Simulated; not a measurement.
# Ba2Cd2Sb2F2, a composed functional: a self-consistent calculation at fixed positions

Program: an electronic-structure code (development build), plane waves with its own PAW datasets. The cell is a known structure type with other elements put in, at an estimated volume, with no exact symmetry. It was generated, and needn't be a real material.

## Input

Lengths are in Å, energies in eV and positions fractional. Keys for the starting density, mixing and convergence are left out.

```yaml
crystal:
  lattice:
    - [4.6952848, -0.04798104, -0.13170779]
    - [-0.04798104, 4.50888469, -0.07294631]
    - [-0.28014402, -0.15515646, 9.9648544]
  atoms:
    - { symbol: Ba, position: [0.257482, 0.303849, 0.326144] }
    - { symbol: Ba, position: [0.744044, 0.763401, 0.638001] }
    - { symbol: Cd, position: [0.297367, 0.777092, 0.961796] }
    - { symbol: Cd, position: [0.776295, 0.207291, 0.996595] }
    - { symbol: Sb, position: [0.308172, 0.242078, 0.820058] }
    - { symbol: Sb, position: [0.758562, 0.762868, 0.201275] }
    - { symbol: F, position: [0.250071, 0.731061, 0.491789] }
    - { symbol: F, position: [0.690302, 0.237146, 0.4869] }
kpoints:
  mp_grid: { grid: [4, 4, 2], shift: [0.0, 0.0, 0.5] }
magnetization:
  spin_polarized: false
scf:
  occupations: { method: fermi_dirac, width: 0.0346 }
  lower_state_search: "off"
hamiltonian:
  pseudopotentials: { kind: paw }
  xc:
    exchange: { pbe: { weight: 1.0, kappa: 1.251, mu: 0.2685 } }
    correlation: pbe
basis:
  ecutwfc: 420
```

## Result

- Free energy: -43323.8247 eV per cell, -5415.4781 eV per atom (its zero depends on the PAW datasets)
- Energy extrapolated to zero smearing: -43323.8246 eV per cell
- Valence electrons: 104
- k-points at the start of the run: 16
- Spin: not polarised

Electrons near each atom are the smooth valence density's integral over a sphere (radii in Å: Ba 1.40, Cd 1.40, Sb 1.40, F 0.96). The spheres may overlap, only waves up to 11 Å⁻¹ are summed, and the values aren't ionic charges.

| Atom | Electrons |
|---|---|
| Ba 1 | 7.39 |
| Ba 2 | 7.34 |
| Cd 3 | 18.82 |
| Cd 4 | 18.74 |
| Sb 5 | 13.32 |
| Sb 6 | 13.17 |
| F 7 | 6.71 |
| F 8 | 6.70 |

Long-wave Fourier components of the smooth valence density, as its integral over the cell times exp(-iG·r), in electrons:

| h k l | d, Å | Re | Im |
|---|---|---|---|
| 0 0 1 | 9.949 | 24.5 | 2.15 |
| 0 0 2 | 4.974 | 22.5 | 11.6 |
| 1 0 0 | 4.689 | -8.64 | 0.79 |
| 0 1 0 | 4.506 | 6.99 | 0.58 |
| 1 0 -1 | 4.337 | -15.7 | 4.41 |
| 0 1 -1 | 4.156 | -0.39 | -4.93 |
| 1 0 1 | 4.152 | 13.8 | -5.68 |
| 0 1 1 | 4.056 | 16.5 | -0.26 |
| 1 0 -2 | 3.513 | -28.2 | 6.56 |
| 0 1 -2 | 3.395 | -9.40 | -1.15 |
| 1 0 2 | 3.320 | 23.7 | -4.04 |
| 0 0 3 | 3.316 | 4.07 | 14.2 |
| 0 1 2 | 3.287 | 19.8 | -1.61 |
| 1 -1 0 | 3.286 | -12.3 | 4.80 |

This state isn't known to be the ground state.
